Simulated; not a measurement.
# Pb8Pt2, r2SCAN with spin-orbit coupling: a self-consistent calculation at fixed positions

Program: an electronic-structure code (development build), plane waves with its own PAW datasets. The cell is strained, with displaced atoms. It was generated, and needn't be a real material.

## Input

Lengths are in Å, energies in eV and positions fractional. Keys for the starting density, mixing and convergence are left out.

```yaml
crystal:
  lattice:
    - [6.42144, -0.031309, -0.04661]
    - [-0.031309, 6.435849, 0.014763]
    - [-0.041812, 0.013243, 5.959601]
  atoms:
    - { symbol: Pb, position: [0.184269, 0.673818, 0.231682] }
    - { symbol: Pb, position: [0.325043, 0.18369, 0.260769] }
    - { symbol: Pb, position: [0.827576, 0.317022, 0.247022] }
    - { symbol: Pb, position: [0.670702, 0.819872, 0.243601] }
    - { symbol: Pb, position: [0.176505, 0.320522, 0.740011] }
    - { symbol: Pb, position: [0.317299, 0.825713, 0.739056] }
    - { symbol: Pb, position: [0.829119, 0.68311, 0.766795] }
    - { symbol: Pb, position: [0.682855, 0.176192, 0.751111] }
    - { symbol: Pt, position: [0.999772, 0.00996, 0.99048] }
    - { symbol: Pt, position: [0.504342, 0.509123, 0.000189] }
kpoints:
  mp_grid: { grid: [3, 3, 3], shift: [0.0, 0.5, 0.0] }
magnetization:
  noncollinear: true
  spin_orbit: true
scf:
  occupations: { method: fermi_dirac }
hamiltonian:
  pseudopotentials: { kind: paw_fr }
  xc: r2scan
basis:
  ecutwfc: 500
```

## Result

- Free energy: -120124.2605 eV per cell, -12012.4260 eV per atom (its zero depends on the PAW datasets)
- Energy extrapolated to zero smearing: -120124.2153 eV per cell
- Valence electrons: 148
- k-points at the start of the run: 14
- Spin: spinor wavefunctions, with every site's spin moment under 0.01 μB

Electrons near each atom are the smooth valence density's integral over a sphere (radii in Å: Pb 1.40, Pt 1.40). The spheres may overlap, only waves up to 11 Å⁻¹ are summed, and the values aren't ionic charges.

| Atom | Electrons |
|---|---|
| Pb 1 | 12.16 |
| Pb 2 | 12.13 |
| Pb 3 | 12.15 |
| Pb 4 | 12.16 |
| Pb 5 | 12.15 |
| Pb 6 | 12.13 |
| Pb 7 | 12.18 |
| Pb 8 | 12.15 |
| Pt 9 | 17.22 |
| Pt 10 | 17.20 |

Long-wave Fourier components of the smooth valence density, as its integral over the cell times exp(-iG·r), in electrons:

| h k l | d, Å | Re | Im |
|---|---|---|---|
| 0 1 0 | 6.436 | 0.33 | -0.44 |
| 1 0 0 | 6.421 | 0.48 | -0.26 |
| 0 0 1 | 5.959 | 32.4 | 0.92 |
| 1 -1 0 | 4.568 | 12.7 | 2.82 |
| 1 1 0 | 4.524 | 13.1 | -1.71 |
| 1 0 -1 | 4.399 | 1.35 | 0.15 |
| 0 1 1 | 4.382 | -1.52 | 4.58 |
| 0 1 -1 | 4.363 | -0.87 | 0.69 |
| 1 0 1 | 4.337 | 0.91 | 5.14 |
| 1 -1 -1 | 3.649 | 23.4 | 0.20 |
| 1 1 -1 | 3.615 | 26.1 | -1.56 |
| 1 -1 1 | 3.602 | 26.2 | 1.58 |
| 1 1 1 | 3.591 | 24.9 | 0.26 |
| 0 2 0 | 3.218 | -17.4 | -2.77 |

This state isn't known to be the ground state.
